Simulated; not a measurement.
# BeCu, HSE06: a self-consistent calculation at fixed positions

Program: an electronic-structure code (development build), plane waves with its own PAW datasets. The cell matches entry 9008807 of the Crystallography Open Database, at 0.979 times its volume per atom.

## Input

Lengths are in Å, energies in eV and positions fractional. Keys for the starting density, mixing and convergence are left out.

```yaml
crystal:
  lattice:
    - [2.678874, 0.0, 0.0]
    - [0.0, 2.678874, 0.0]
    - [0.0, 0.0, 2.678874]
  atoms:
    - { symbol: Be, position: [0.0, 0.0, 0.0] }
    - { symbol: Cu, position: [0.5, 0.5, 0.5], spin: 1.0 }
kpoints:
  mp_grid: { grid: [4, 4, 4], shift: [0, 0, 0] }
magnetization:
  spin_polarized: true
scf:
  occupations: { method: gaussian, width: 0.216 }
hamiltonian:
  pseudopotentials: { kind: paw }
  xc: hse06
basis:
  ecutwfc: 420
```

## Result

The hybrid ran on the mesh above. Its free energy and density were then corrected to a 7×7×7 mesh, by adding the change that a PBE run showed between the two meshes.

- Free energy: -6717.2063 eV per cell, -3358.6031 eV per atom (its zero depends on the PAW datasets)
- Valence electrons: 21
- k-points at the start of the run: 10
- Spin: collinear, with every site's spin moment under 0.01 μB

Electrons near each atom are the smooth valence density's integral over a sphere (radii in Å: Be 1.31, Cu 1.40). The spheres may overlap, only waves up to 11 Å⁻¹ are summed, and the values aren't ionic charges.

| Atom | Electrons |
|---|---|
| Be 1 | 2.16 |
| Cu 2 | 19.07 |

Long-wave Fourier components of the smooth valence density, as its integral over the cell times exp(-iG·r), in electrons:

| h k l | d, Å | Re | Im |
|---|---|---|---|
| 0 0 1 | 2.679 | -13.4 | 0.00 |
| 0 1 0 | 2.679 | -13.4 | 0.00 |
| 1 0 0 | 2.679 | -13.4 | 0.00 |
| 0 1 1 | 1.894 | 10.9 | 0.00 |
| 0 1 -1 | 1.894 | 10.9 | 0.00 |
| 1 0 1 | 1.894 | 10.9 | 0.00 |
| 1 0 -1 | 1.894 | 10.9 | 0.00 |
| 1 1 0 | 1.894 | 10.9 | 0.00 |
| 1 -1 0 | 1.894 | 10.9 | 0.00 |
| 1 1 1 | 1.547 | -8.99 | 0.00 |
| 1 1 -1 | 1.547 | -8.99 | 0.00 |
| 1 -1 1 | 1.547 | -8.99 | 0.00 |
| 1 -1 -1 | 1.547 | -8.99 | 0.00 |
| 0 0 2 | 1.339 | 7.38 | 0.00 |

This state isn't known to be the ground state.
